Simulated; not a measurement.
# Ba2Zn2S2O2, a composed functional: a self-consistent calculation at fixed positions

Program: an electronic-structure code (development build), plane waves with its own PAW datasets. The cell is strained, with displaced atoms. It was generated, and needn't be a real material.

## Input

Lengths are in Å, energies in eV and positions fractional. Keys for the starting density, mixing and convergence are left out.

```yaml
crystal:
  lattice:
    - [3.9194, -0.012714, -0.023689]
    - [1.980325, -6.412497, -0.021243]
    - [0.036579, -0.008945, -6.08494]
  atoms:
    - { symbol: Ba, position: [0.38898, 0.183236, 0.737966] }
    - { symbol: Ba, position: [0.633856, 0.772497, 0.277185] }
    - { symbol: Zn, position: [0.161773, 0.749917, 0.75021] }
    - { symbol: Zn, position: [0.955407, 0.199958, 0.23876] }
    - { symbol: S, position: [0.764802, 0.590422, 0.763523] }
    - { symbol: S, position: [0.255462, 0.388493, 0.202199] }
    - { symbol: O, position: [0.017758, 0.987505, 0.004295] }
    - { symbol: O, position: [0.026886, 0.994425, 0.540454] }
kpoints:
  mp_grid: { grid: [5, 3, 3], shift: [0.5, 0.5, 0.5] }
magnetization:
  spin_polarized: false
scf:
  occupations: { method: fermi_dirac }
  lower_state_search: "off"
hamiltonian:
  pseudopotentials: { kind: paw }
  xc: { exchange: r2scan, correlation: pbe }
basis:
  ecutwfc: 500
```

## Result

- Free energy: -21536.8323 eV per cell, -2692.1040 eV per atom (its zero depends on the PAW datasets)
- Energy extrapolated to zero smearing: -21536.8323 eV per cell
- Valence electrons: 68
- k-points at the start of the run: 23
- Spin: not polarised

Electrons near each atom are the smooth valence density's integral over a sphere (radii in Å: Ba 1.40, Zn 1.40, S 1.32, O 0.95). The spheres may overlap, only waves up to 11 Å⁻¹ are summed, and the values aren't ionic charges.

| Atom | Electrons |
|---|---|
| Ba 1 | 7.42 |
| Ba 2 | 7.38 |
| Zn 3 | 11.66 |
| Zn 4 | 11.73 |
| S 5 | 5.57 |
| S 6 | 5.65 |
| O 7 | 5.66 |
| O 8 | 5.69 |

Long-wave Fourier components of the smooth valence density, as the integral over the cell of the density times exp(-iG·r), in electrons:

| h k l | d, Å | Re | Im |
|---|---|---|---|
| 0 1 0 | 6.406 | 10.8 | 1.17 |
| 0 0 1 | 6.085 | 1.10 | 1.66 |
| 0 1 1 | 4.418 | -14.4 | -2.33 |
| 0 1 -1 | 4.405 | 12.1 | -0.88 |
| 1 1 0 | 3.755 | 10.4 | -4.25 |
| 1 0 0 | 3.741 | 17.4 | -6.31 |
| 1 1 1 | 3.213 | -10.1 | 3.96 |
| 0 2 0 | 3.203 | -10.7 | -5.56 |
| 1 0 1 | 3.202 | 10.7 | -3.31 |
| 1 1 -1 | 3.178 | 11.4 | -2.55 |
| 1 0 -1 | 3.172 | -7.86 | 2.26 |
| 0 0 2 | 3.042 | -19.9 | -4.15 |
| 1 2 0 | 2.897 | 5.96 | 0.96 |
| 1 -1 0 | 2.878 | 7.82 | 1.14 |

This state isn't known to be the ground state.
